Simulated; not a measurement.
# CaMnCl2O6, revPBE: a self-consistent calculation at fixed positions

Program: an electronic-structure code (development build), plane waves with its own PAW datasets. The cell is a known structure type with other elements put in, at an estimated volume. It was generated, and needn't be a real material.

## Input

Lengths are in Å, energies in eV and positions fractional. Keys for the starting density, mixing and convergence are left out.

```yaml
crystal:
  lattice:
    - [2.6249795, 4.54659374, 0.0]
    - [-2.6249795, 4.54659374, 0.0]
    - [-2.6249795, 1.51552763, 5.82601459]
  atoms:
    - { symbol: Ca, position: [0.0, 0.0, 0.0] }
    - { symbol: Mn, position: [0.5, 0.0, 0.5] }
    - { symbol: Cl, position: [0.2429, 0.5142, 0.7287] }
    - { symbol: Cl, position: [0.7571, 0.4858, 0.2713] }
    - { symbol: O, position: [0.4924, 0.2294, 0.7317] }
    - { symbol: O, position: [0.2782, 0.7607, 0.7317] }
    - { symbol: O, position: [0.9611, 0.5465, 0.7317] }
    - { symbol: O, position: [0.5076, 0.7706, 0.2683] }
    - { symbol: O, position: [0.7218, 0.2393, 0.2683] }
    - { symbol: O, position: [0.0389, 0.4535, 0.2683] }
kpoints:
  mp_grid: { grid: [4, 5, 3], shift: [0.5, 0.5, 0.0] }
magnetization:
  spin_polarized: false
scf:
  occupations: { method: gaussian, width: 0.02 }
  lower_state_search: "off"
hamiltonian:
  pseudopotentials: { kind: paw }
  xc: revpbe
basis:
  ecutwfc: 420
```

## Result

- Free energy: -11275.9152 eV per cell, -1127.5915 eV per atom (its zero depends on the PAW datasets)
- Energy extrapolated to zero smearing: -11275.9132 eV per cell
- Valence electrons: 75
- k-points at the start of the run: 30
- Spin: not polarised

Electrons near each atom are the smooth valence density's integral over a sphere (radii in Å: Ca 1.40, Mn 1.40, Cl 1.28, O 0.95). The spheres may overlap, only waves up to 11 Å⁻¹ are summed, and the values aren't ionic charges.

| Atom | Electrons |
|---|---|
| Ca 1 | 8.28 |
| Mn 2 | 14.07 |
| Cl 3 | 10.47 |
| Cl 4 | 10.47 |
| O 5 | 6.06 |
| O 6 | 6.06 |
| O 7 | 6.06 |
| O 8 | 6.06 |
| O 9 | 6.06 |
| O 10 | 6.06 |

Long-wave Fourier components of the smooth valence density, as its integral over the cell times exp(-iG·r), in electrons:

| h k l | d, Å | Re | Im |
|---|---|---|---|
| 0 0 1 | 5.826 | -10.7 | 0.00 |
| 0 1 1 | 4.400 | -7.02 | 0.00 |
| 1 0 0 | 4.400 | -7.02 | 0.00 |
| 1 1 0 | 4.400 | -7.02 | 0.00 |
| 0 1 0 | 4.033 | 2.05 | 0.00 |
| 1 0 -1 | 4.033 | 2.05 | 0.00 |
| 1 1 1 | 4.033 | 2.05 | 0.00 |
| 1 0 1 | 3.151 | 30.5 | 0.00 |
| 0 1 2 | 3.151 | 30.5 | 0.00 |
| 1 1 -1 | 3.151 | 30.5 | 0.00 |
| 0 0 2 | 2.913 | -15.2 | 0.00 |
| 0 1 -1 | 2.771 | -0.30 | 0.00 |
| 1 0 -2 | 2.771 | -0.30 | 0.00 |
| 1 1 2 | 2.771 | -0.30 | 0.00 |

This state isn't known to be the ground state.
